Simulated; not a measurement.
# Al6Tm2, PBE: a self-consistent calculation at fixed positions

Program: an electronic-structure code (development build), plane waves with its own PAW datasets. The cell is a known structure type with other elements put in, then strained and with its atoms displaced. It was generated, and needn't be a real material.

## Input

Lengths are in Å, energies in eV and positions fractional. Keys for the starting density, mixing and convergence are left out.

```yaml
crystal:
  lattice:
    - [0.065909, 4.211371, -0.078502]
    - [4.10128, 0.065909, -0.009435]
    - [2.103984, 2.308289, -9.368257]
  atoms:
    - { symbol: Al, position: [0.742506, 0.264776, 0.522689] }
    - { symbol: Al, position: [0.249396, 0.796024, 0.506755] }
    - { symbol: Tm, position: [0.132156, 0.101145, 0.758632] }
    - { symbol: Tm, position: [0.912026, 0.905554, 0.22086] }
    - { symbol: Al, position: [0.548496, 0.061698, 0.984441] }
    - { symbol: Al, position: [0.99636, 0.503156, 0.015799] }
    - { symbol: Al, position: [0.369391, 0.364767, 0.266244] }
    - { symbol: Al, position: [0.624607, 0.660667, 0.73391] }
kpoints:
  mp_grid: { grid: [5, 5, 2], shift: [0.0, 0.0, 0.0] }
magnetization:
  spin_polarized: false
scf:
  occupations: { method: fermi_dirac }
  lower_state_search: "off"
hamiltonian:
  pseudopotentials: { kind: paw }
  xc: pbe
basis:
  ecutwfc: 420
```

## Result

- Free energy: -29049.0837 eV per cell, -3631.1355 eV per atom (its zero depends on the PAW datasets)
- Energy extrapolated to zero smearing: -29048.6977 eV per cell
- Valence electrons: 64
- k-points at the start of the run: 26
- Spin: not polarised

Electrons near each atom are the smooth valence density's integral over a sphere (radii in Å: Al 1.40, Tm 1.40). The spheres may overlap, only waves up to 11 Å⁻¹ are summed, and the values aren't ionic charges.

| Atom | Electrons |
|---|---|
| Al 1 | 1.97 |
| Al 2 | 1.95 |
| Tm 3 | 21.08 |
| Tm 4 | 21.04 |
| Al 5 | 2.02 |
| Al 6 | 2.06 |
| Al 7 | 1.96 |
| Al 8 | 2.08 |

Long-wave Fourier components of the smooth valence density, as the integral over the cell of the density times exp(-iG·r), in electrons:

| h k l | d, Å | Re | Im |
|---|---|---|---|
| 0 0 1 | 9.319 | 4.67 | 0.81 |
| 0 0 2 | 4.660 | -34.0 | -5.44 |
| 1 0 1 | 4.137 | 24.9 | -1.84 |
| 1 0 0 | 4.072 | 26.2 | -3.54 |
| 0 1 1 | 4.007 | 22.3 | 1.07 |
| 0 1 0 | 4.001 | 28.4 | -1.02 |
| 1 0 2 | 3.545 | -18.9 | 0.14 |
| 0 1 2 | 3.428 | -20.9 | -2.51 |
| 1 0 -1 | 3.426 | -16.4 | 4.24 |
| 0 1 -1 | 3.416 | -14.9 | 0.79 |
| 0 0 3 | 3.107 | -10.6 | -1.84 |
| 1 1 1 | 2.984 | 30.0 | -2.42 |
| 1 -1 0 | 2.891 | 29.6 | -3.74 |
| 1 1 2 | 2.866 | -0.84 | 0.04 |

This state isn't known to be the ground state. Spin polarisation was switched off, and a magnetic state may lie much lower.
